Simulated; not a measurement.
# GeSi, r2SCAN: a self-consistent calculation at fixed positions

Program: an electronic-structure code (development build), plane waves with its own PAW datasets. The cell is a known structure type with other elements put in, at an estimated volume. It was generated, and needn't be a real material.

## Input

Lengths are in Å, energies in eV and positions fractional. Keys for the starting density, mixing and convergence are left out.

```yaml
crystal:
  lattice:
    - [0.0, 2.721818, 2.721818]
    - [2.721818, 0.0, 2.721818]
    - [2.721818, 2.721818, 0.0]
  atoms:
    - { symbol: Ge, position: [0.0, 0.0, 0.0] }
    - { symbol: Si, position: [0.25, 0.25, 0.25] }
kpoints:
  mp_grid: { grid: [6, 6, 6], shift: [0.0, 0.0, 0.0] }
magnetization:
  spin_polarized: false
scf:
  occupations: { method: methfessel_paxton, width: 0.1484 }
  lower_state_search: "off"
hamiltonian:
  pseudopotentials: { kind: paw }
  xc: r2scan
basis:
  ecutwfc: 500
```

## Result

- Free energy: -4941.8828 eV per cell, -2470.9414 eV per atom (its zero depends on the PAW datasets)
- Energy extrapolated to zero smearing: -4941.8828 eV per cell
- Valence electrons: 18
- k-points at the start of the run: 16
- Spin: not polarised

Electrons near each atom are the smooth valence density's integral over a sphere (radii in Å: Ge 1.40, Si 1.40). The spheres may overlap, only waves up to 11 Å⁻¹ are summed, and the values aren't ionic charges.

| Atom | Electrons |
|---|---|
| Ge 1 | 13.34 |
| Si 2 | 3.54 |

Long-wave Fourier components of the smooth valence density, as the integral over the cell of the density times exp(-iG·r), in electrons:

| h k l | d, Å | Re | Im |
|---|---|---|---|
| 0 0 1 | 3.143 | 10.0 | -1.24 |
| 0 1 0 | 3.143 | 10.0 | -1.24 |
| 1 0 0 | 3.143 | 10.0 | -1.24 |
| 1 1 1 | 3.143 | 10.0 | 1.24 |
| 0 1 1 | 2.722 | 8.37 | 0.00 |
| 1 0 1 | 2.722 | 8.37 | 0.00 |
| 1 1 0 | 2.722 | 8.37 | 0.00 |
| 0 1 -1 | 1.925 | 7.00 | 0.00 |
| 1 0 -1 | 1.925 | 7.00 | 0.00 |
| 1 1 2 | 1.925 | 7.00 | 0.00 |
| 1 2 1 | 1.925 | 7.00 | 0.00 |
| 1 -1 0 | 1.925 | 7.00 | 0.00 |
| 2 1 1 | 1.925 | 7.00 | 0.00 |
| 0 1 2 | 1.641 | 6.04 | -0.24 |

This state isn't known to be the ground state.
